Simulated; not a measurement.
# K2F6CoNa, PBE: a self-consistent calculation at fixed positions

Program: an electronic-structure code (development build), plane waves with its own PAW datasets. The cell is a known structure type with other elements put in, at an estimated volume. It was generated, and needn't be a real material.

## Input

Lengths are in Å, energies in eV and positions fractional. Keys for the starting density, mixing and convergence are left out.

```yaml
crystal:
  lattice:
    - [0.0, 4.2103724, 4.2103724]
    - [4.2103724, 0.0, 4.2103724]
    - [4.2103724, 4.2103724, 0.0]
  atoms:
    - { symbol: K, position: [0.25, 0.25, 0.25] }
    - { symbol: K, position: [0.75, 0.75, 0.75] }
    - { symbol: F, position: [0.762, 0.238, 0.238] }
    - { symbol: F, position: [0.238, 0.762, 0.238] }
    - { symbol: F, position: [0.238, 0.762, 0.762] }
    - { symbol: F, position: [0.762, 0.238, 0.762] }
    - { symbol: F, position: [0.238, 0.238, 0.762] }
    - { symbol: F, position: [0.762, 0.762, 0.238] }
    - { symbol: Co, position: [0.0, 0.0, 0.0] }
    - { symbol: Na, position: [0.5, 0.5, 0.5] }
kpoints:
  mp_grid: { grid: [4, 4, 4], shift: [0.0, 0.0, 0.0] }
magnetization:
  spin_polarized: false
scf:
  occupations: { method: tetrahedron }
hamiltonian:
  pseudopotentials: { kind: paw }
  xc: pbe
basis:
  ecutwfc: 420
```

## Result

- Free energy: -14545.8013 eV per cell, -1454.5801 eV per atom (its zero depends on the PAW datasets)
- Valence electrons: 86
- k-points at the start of the run: 8
- Spin: not polarised

Electrons near each atom are the smooth valence density's integral over a sphere (radii in Å: K 1.40, F 0.96, Co 1.39, Na 1.40). The spheres may overlap, only waves up to 11 Å⁻¹ are summed, and the values aren't ionic charges.

| Atom | Electrons |
|---|---|
| K 1 | 7.81 |
| K 2 | 7.81 |
| F 3 | 6.66 |
| F 4 | 6.66 |
| F 5 | 6.66 |
| F 6 | 6.66 |
| F 7 | 6.66 |
| F 8 | 6.66 |
| Co 9 | 16.68 |
| Na 10 | 8.61 |

Long-wave Fourier components of the smooth valence density, as its integral over the cell times exp(-iG·r), in electrons:

| h k l | d, Å | Re | Im |
|---|---|---|---|
| 0 0 1 | 4.862 | 9.83 | 0.00 |
| 0 1 0 | 4.862 | 9.83 | 0.00 |
| 1 0 0 | 4.862 | 9.83 | 0.00 |
| 1 1 1 | 4.862 | 9.83 | 0.00 |
| 0 1 1 | 4.210 | 21.4 | 0.00 |
| 1 0 1 | 4.210 | 21.4 | 0.00 |
| 1 1 0 | 4.210 | 21.4 | 0.00 |
| 0 1 -1 | 2.977 | 18.2 | 0.00 |
| 1 0 -1 | 2.977 | 18.2 | 0.00 |
| 1 1 2 | 2.977 | 18.2 | 0.00 |
| 1 -1 0 | 2.977 | 18.2 | 0.00 |
| 1 2 1 | 2.977 | 18.2 | 0.00 |
| 2 1 1 | 2.977 | 18.2 | 0.00 |
| 0 1 2 | 2.539 | 4.37 | 0.00 |

This state isn't known to be the ground state.
